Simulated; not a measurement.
# Mo2V2B2, a composed functional: a self-consistent calculation at fixed positions

Program: an electronic-structure code (development build), plane waves with its own PAW datasets. The cell is a known structure type with other elements put in, then strained and with its atoms displaced. It was generated, and needn't be a real material.

## Input

Lengths are in Å, energies in eV and positions fractional. Keys for the starting density, mixing and convergence are left out.

```yaml
crystal:
  lattice:
    - [3.232948, 0.025997, 0.013572]
    - [1.5599, -6.832281, 0.057621]
    - [-0.013126, 0.022593, -3.079309]
  atoms:
    - { symbol: Mo, position: [0.455807, 0.189465, 0.735304] }
    - { symbol: Mo, position: [0.582555, 0.818224, 0.228557] }
    - { symbol: V, position: [0.228064, 0.598454, 0.727436] }
    - { symbol: V, position: [0.813995, 0.389185, 0.245903] }
    - { symbol: B, position: [0.947248, 0.080317, 0.231547] }
    - { symbol: B, position: [0.031038, 0.94347, 0.786299] }
kpoints:
  mp_grid: { grid: [6, 3, 6], shift: [0.0, 0.5, 0.0] }
magnetization:
  spin_polarized: false
scf:
  occupations: { method: fermi_dirac }
  lower_state_search: "off"
hamiltonian:
  pseudopotentials: { kind: paw }
  xc: { exchange: r2scan, correlation: pbe }
basis:
  ecutwfc: 500
```

## Result

- Free energy: -16082.6072 eV per cell, -2680.4345 eV per atom (its zero depends on the PAW datasets)
- Energy extrapolated to zero smearing: -16082.5729 eV per cell
- Valence electrons: 60
- k-points at the start of the run: 56
- Spin: not polarised

Electrons near each atom are the smooth valence density's integral over a sphere (radii in Å: Mo 1.40, V 1.40, B 1.15). The spheres may overlap, only waves up to 11 Å⁻¹ are summed, and the values aren't ionic charges.

| Atom | Electrons |
|---|---|
| Mo 1 | 13.11 |
| Mo 2 | 12.90 |
| V 3 | 12.48 |
| V 4 | 12.71 |
| B 5 | 3.49 |
| B 6 | 3.38 |

Long-wave Fourier components of the smooth valence density, as its integral over the cell times exp(-iG·r), in electrons:

| h k l | d, Å | Re | Im |
|---|---|---|---|
| 0 1 0 | 6.844 | -4.32 | -1.31 |
| 0 2 0 | 3.422 | -5.32 | 0.62 |
| 1 0 0 | 3.158 | -7.43 | 1.46 |
| 1 1 0 | 3.135 | -1.99 | 1.06 |
| 0 0 1 | 3.079 | -0.10 | -0.09 |
| 0 1 -1 | 2.824 | -1.06 | 1.32 |
| 0 1 1 | 2.792 | 3.68 | 0.22 |
| 1 -1 0 | 2.658 | -10.3 | 2.32 |
| 1 2 0 | 2.618 | -6.37 | -0.24 |
| 0 2 -1 | 2.306 | -19.4 | 1.25 |
| 0 3 0 | 2.281 | -4.48 | 1.22 |
| 0 2 1 | 2.272 | 18.7 | 2.70 |
| 1 0 -1 | 2.210 | -16.2 | 3.61 |
| 1 1 -1 | 2.210 | 18.5 | -3.72 |

This state isn't known to be the ground state.
